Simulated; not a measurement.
# Ti4Ge4Tb4, a composed functional: a self-consistent calculation at fixed positions

Program: an electronic-structure code (development build), plane waves with its own PAW datasets. The cell is disordered. It was generated, and needn't be a real material.

## Input

Lengths are in Å, energies in eV and positions fractional. Keys for the starting density, mixing and convergence are left out.

```yaml
crystal:
  lattice:
    - [6.597053, -0.047675, -1.036261]
    - [0.801434, 6.232511, 0.244662]
    - [0.672726, 0.603337, 6.16886]
  atoms:
    - { symbol: Ti, position: [0.024963, 0.409945, 0.012201] }
    - { symbol: Ti, position: [0.949537, 0.892157, 0.568684] }
    - { symbol: Ti, position: [0.66716, 0.513035, 0.436106] }
    - { symbol: Ti, position: [0.996625, 0.88946, 0.131897] }
    - { symbol: Ge, position: [0.237207, 0.763865, 0.859151] }
    - { symbol: Ge, position: [0.354283, 0.740454, 0.259728] }
    - { symbol: Ge, position: [0.355639, 0.418635, 0.830919] }
    - { symbol: Ge, position: [0.140972, 0.124079, 0.791483] }
    - { symbol: Tb, position: [0.112369, 0.463158, 0.463273] }
    - { symbol: Tb, position: [0.421849, 0.164312, 0.230137] }
    - { symbol: Tb, position: [0.641506, 0.692609, 0.964574] }
    - { symbol: Tb, position: [0.710812, 0.179292, 0.822304] }
kpoints:
  mp_grid: { grid: [3, 3, 3], shift: [0.5, 0.0, 0.0] }
magnetization:
  spin_polarized: false
scf:
  occupations: { method: fermi_dirac, width: 0.1018 }
  lower_state_search: standard
hamiltonian:
  pseudopotentials: { kind: paw }
  xc: { exchange: r2scan, correlation: pbesol }
basis:
  ecutwfc: 500
```

## Result

- Free energy: -67110.8850 eV per cell, -5592.5737 eV per atom (its zero depends on the PAW datasets)
- Energy extrapolated to zero smearing: -67110.5758 eV per cell
- Valence electrons: 180
- k-points at the start of the run: 14
- Spin: not polarised

Electrons near each atom are the smooth valence density's integral over a sphere (radii in Å: Ti 1.40, Ge 1.40, Tb 1.40). The spheres may overlap, only waves up to 11 Å⁻¹ are summed, and the values aren't ionic charges.

| Atom | Electrons |
|---|---|
| Ti 1 | 10.95 |
| Ti 2 | 10.79 |
| Ti 3 | 10.70 |
| Ti 4 | 10.97 |
| Ge 5 | 13.63 |
| Ge 6 | 13.38 |
| Ge 7 | 13.59 |
| Ge 8 | 13.54 |
| Tb 9 | 17.08 |
| Tb 10 | 16.88 |
| Tb 11 | 17.02 |
| Tb 12 | 17.09 |

Long-wave Fourier components of the smooth valence density, as its integral over the cell times exp(-iG·r), in electrons:

| h k l | d, Å | Re | Im |
|---|---|---|---|
| 1 0 0 | 6.621 | 2.81 | -21.2 |
| 0 1 0 | 6.173 | -11.2 | 1.28 |
| 0 0 1 | 6.153 | 24.4 | 10.5 |
| 1 1 0 | 4.816 | 7.81 | 6.32 |
| 0 1 1 | 4.740 | 22.9 | 7.13 |
| 1 0 -1 | 4.662 | -6.05 | -10.8 |
| 1 0 1 | 4.367 | -17.8 | 12.4 |
| 1 -1 0 | 4.265 | 6.43 | 3.12 |
| 0 1 -1 | 4.056 | -3.76 | 1.12 |
| 1 1 1 | 3.934 | 0.07 | 9.64 |
| 1 -1 -1 | 3.779 | 15.5 | -5.32 |
| 1 1 -1 | 3.665 | 8.07 | -26.8 |
| 2 0 0 | 3.311 | -4.28 | -16.0 |
| 1 -1 1 | 3.283 | -9.69 | 13.3 |

This state isn't known to be the ground state.
